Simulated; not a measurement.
# H2Sn2Ga2Ca2P, PBE: a self-consistent calculation at fixed positions

Program: an electronic-structure code (development build), plane waves with its own PAW datasets. The cell is a crystal's, with a point defect. It was generated, and needn't be a real material.

## Input

Lengths are in Å, energies in eV and positions fractional. Keys for the starting density, mixing and convergence are left out.

```yaml
crystal:
  lattice:
    - [2.263302, 3.977094, -5.080106]
    - [-2.24785, 3.90652, -0.04713]
    - [2.352571, 3.905328, 5.064644]
  atoms:
    - { symbol: H, position: [0.35934, 0.671623, 0.30103] }
    - { symbol: H, position: [0.853092, 0.657488, 0.814741] }
    - { symbol: Sn, position: [0.434564, 0.341432, 0.88066] }
    - { symbol: Sn, position: [0.921126, 0.37111, 0.364707] }
    - { symbol: Ga, position: [0.011878, 0.666179, 0.647761] }
    - { symbol: Ga, position: [0.518838, 0.658546, 0.149608] }
    - { symbol: Ca, position: [0.002028, 0.99874, 0.010414] }
    - { symbol: Ca, position: [0.502325, 0.988168, 0.510343] }
    - { symbol: P, position: [0.760918, 0.05343, 0.240608] }
kpoints:
  mp_grid: { grid: [3, 5, 3], shift: [0.0, 0.5, 0.5] }
magnetization:
  spin_polarized: false
scf:
  occupations: { method: fermi_dirac }
  lower_state_search: "off"
hamiltonian:
  pseudopotentials: { kind: paw }
  xc: pbe
basis:
  ecutwfc: 420
```

## Result

- Free energy: -24035.8085 eV per cell, -2670.6454 eV per atom (its zero depends on the PAW datasets)
- Energy extrapolated to zero smearing: -24035.7490 eV per cell
- Valence electrons: 81
- k-points at the start of the run: 23
- Spin: not polarised

Electrons near each atom are the smooth valence density's integral over a sphere (radii in Å: H 0.66, Sn 1.40, Ga 1.40, Ca 1.40, P 1.39). The spheres may overlap, only waves up to 11 Å⁻¹ are summed, and the values aren't ionic charges.

| Atom | Electrons |
|---|---|
| H 1 | 0.69 |
| H 2 | 0.66 |
| Sn 3 | 12.28 |
| Sn 4 | 12.47 |
| Ga 5 | 12.08 |
| Ga 6 | 12.28 |
| Ca 7 | 8.59 |
| Ca 8 | 8.44 |
| P 9 | 4.94 |

Long-wave Fourier components of the smooth valence density, as its integral over the cell times exp(-iG·r), in electrons:

| h k l | d, Å | Re | Im |
|---|---|---|---|
| 0 0 1 | 6.273 | 1.12 | -4.95 |
| 1 0 0 | 6.224 | -0.13 | 5.45 |
| 1 0 -1 | 5.071 | -22.6 | -8.21 |
| 1 1 0 | 4.151 | 0.23 | 2.52 |
| 0 1 1 | 4.086 | -0.24 | -3.12 |
| 1 0 1 | 3.966 | -1.26 | -0.99 |
| 1 1 1 | 3.923 | -5.08 | -4.54 |
| 0 1 0 | 3.913 | -7.69 | 3.00 |
| 0 0 2 | 3.136 | 2.45 | -1.77 |
| 1 1 -1 | 3.132 | 41.9 | 8.78 |
| 2 1 0 | 3.125 | 6.23 | 1.05 |
| 1 0 -2 | 3.119 | -1.26 | -2.21 |
| 2 0 0 | 3.112 | 37.7 | 10.9 |
| 2 0 -1 | 3.101 | 0.05 | -2.68 |

This state isn't known to be the ground state.
